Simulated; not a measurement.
# Au4K2O6, LDA: a self-consistent calculation at fixed positions

Program: an electronic-structure code (development build), plane waves with its own PAW datasets. The cell is a known structure type with other elements put in, at an estimated volume. It was generated, and needn't be a real material.

## Input

Lengths are in Å, energies in eV and positions fractional. Keys for the starting density, mixing and convergence are left out.

```yaml
crystal:
  lattice:
    - [3.11058, 5.38768, 0.0]
    - [-3.11058, 5.38768, 0.0]
    - [-3.11058, 1.79589, 6.411697]
  atoms:
    - { symbol: Au, position: [0.0, 0.5, 0.0] }
    - { symbol: Au, position: [0.5, 0.0, 0.0] }
    - { symbol: Au, position: [0.5, 0.5, 0.0] }
    - { symbol: Au, position: [0.0, 0.0, 0.0] }
    - { symbol: K, position: [0.1686, 0.6628, 0.5058] }
    - { symbol: K, position: [0.8314, 0.3372, 0.4942] }
    - { symbol: O, position: [0.1224, 0.7552, 0.8497] }
    - { symbol: O, position: [0.1224, 0.2727, 0.8497] }
    - { symbol: O, position: [0.6049, 0.2727, 0.8497] }
    - { symbol: O, position: [0.8776, 0.2448, 0.1503] }
    - { symbol: O, position: [0.3951, 0.7273, 0.1503] }
    - { symbol: O, position: [0.8776, 0.7273, 0.1503] }
kpoints:
  mp_grid: { grid: [4, 4, 3], shift: [0.0, 0.5, 0.0] }
magnetization:
  spin_polarized: false
scf:
  occupations: { method: fermi_dirac }
  lower_state_search: "off"
hamiltonian:
  pseudopotentials: { kind: paw }
  xc: lda
basis:
  ecutwfc: 420
```

## Result

- Free energy: -57772.2272 eV per cell, -4814.3523 eV per atom (its zero depends on the PAW datasets)
- Energy extrapolated to zero smearing: -57772.0922 eV per cell
- Valence electrons: 130
- k-points at the start of the run: 16
- Spin: not polarised

Electrons near each atom are the smooth valence density's integral over a sphere (radii in Å: Au 1.40, K 1.40, O 0.95). The spheres may overlap, only waves up to 11 Å⁻¹ are summed, and the values aren't ionic charges.

| Atom | Electrons |
|---|---|
| Au 1 | 18.31 |
| Au 2 | 18.31 |
| Au 3 | 18.31 |
| Au 4 | 18.35 |
| K 5 | 7.85 |
| K 6 | 7.85 |
| O 7 | 5.67 |
| O 8 | 5.67 |
| O 9 | 5.67 |
| O 10 | 5.67 |
| O 11 | 5.67 |
| O 12 | 5.67 |

Long-wave Fourier components of the smooth valence density, as its integral over the cell times exp(-iG·r), in electrons:

| h k l | d, Å | Re | Im |
|---|---|---|---|
| 0 0 1 | 6.412 | 72.1 | 0.00 |
| 0 1 1 | 5.188 | 14.1 | 0.00 |
| 1 1 0 | 5.188 | 14.1 | 0.00 |
| 1 0 0 | 5.188 | 14.1 | 0.00 |
| 1 0 -1 | 4.700 | -9.82 | 0.00 |
| 0 1 0 | 4.700 | -9.82 | 0.00 |
| 1 1 1 | 4.700 | -9.82 | 0.00 |
| 0 1 2 | 3.588 | 4.43 | 0.00 |
| 1 1 -1 | 3.588 | 4.43 | 0.00 |
| 1 0 1 | 3.588 | 4.43 | 0.00 |
| 0 0 2 | 3.206 | 50.4 | 0.00 |
| 0 1 -1 | 3.131 | -2.61 | 0.00 |
| 1 0 -2 | 3.131 | -2.62 | 0.00 |
| 1 1 2 | 3.131 | -2.62 | 0.00 |

This state isn't known to be the ground state.
